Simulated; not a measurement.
# Sb2, PBE: a self-consistent calculation at fixed positions

Program: an electronic-structure code (development build), plane waves with its own PAW datasets. The system is an isolated atom, molecule or cluster in a periodic box.

## Input

Lengths are in Å, energies in eV and positions fractional. Keys for the starting density, mixing and convergence are left out.

```yaml
crystal:
  lattice:
    - [6.468986, 0.0, 0.0]
    - [0.0, 9.316175, 0.0]
    - [0.0, 0.0, 10.555057]
  atoms:
    - { symbol: Sb, position: [0.567278, 0.797442, 0.666458] }
    - { symbol: Sb, position: [0.65216, 0.992418, 0.839885] }
kpoints:
  mp_grid: { grid: [1, 1, 1], shift: [0.0, 0.0, 0.0] }
magnetization:
  spin_polarized: false
scf:
  occupations: { method: fermi_dirac }
  lower_state_search: "off"
hamiltonian:
  pseudopotentials: { kind: paw }
  xc: pbe
basis:
  ecutwfc: 420
```

## Result

- Free energy: -12966.5528 eV per cell, -6483.2764 eV per atom (its zero depends on the PAW datasets)
- Energy extrapolated to zero smearing: -12966.5525 eV per cell
- Valence electrons: 30
- k-points at the start of the run: 1
- Spin: not polarised

Electrons near each atom are the smooth valence density's integral over a sphere (radii in Å: Sb 1.40). The spheres may overlap, only waves up to 11 Å⁻¹ are summed, and the values aren't ionic charges.

| Atom | Electrons |
|---|---|
| Sb 1 | 12.96 |
| Sb 2 | 12.96 |

Long-wave Fourier components of the smooth valence density, as its integral over the cell times exp(-iG·r), in electrons:

| h k l | d, Å | Re | Im |
|---|---|---|---|
| 0 0 1 | 10.555 | 0.48 | 24.3 |
| 0 1 0 | 9.316 | 18.1 | 14.1 |
| 0 1 1 | 6.985 | -6.48 | 8.70 |
| 0 1 -1 | 6.985 | 16.7 | -20.6 |
| 1 0 0 | 6.469 | -19.5 | 16.0 |
| 1 0 1 | 5.516 | -11.2 | -13.1 |
| 1 0 -1 | 5.516 | 14.9 | 18.8 |
| 1 1 0 | 5.314 | -15.7 | 0.46 |
| 1 -1 0 | 5.314 | -5.08 | 22.6 |
| 0 0 2 | 5.277 | -11.4 | 0.45 |
| 1 1 1 | 4.746 | -0.18 | -3.59 |
| 1 1 -1 | 4.746 | 0.21 | 22.2 |
| 1 -1 1 | 4.746 | -22.6 | -4.61 |
| 1 -1 -1 | 4.746 | 14.4 | 3.54 |

This state isn't known to be the ground state.
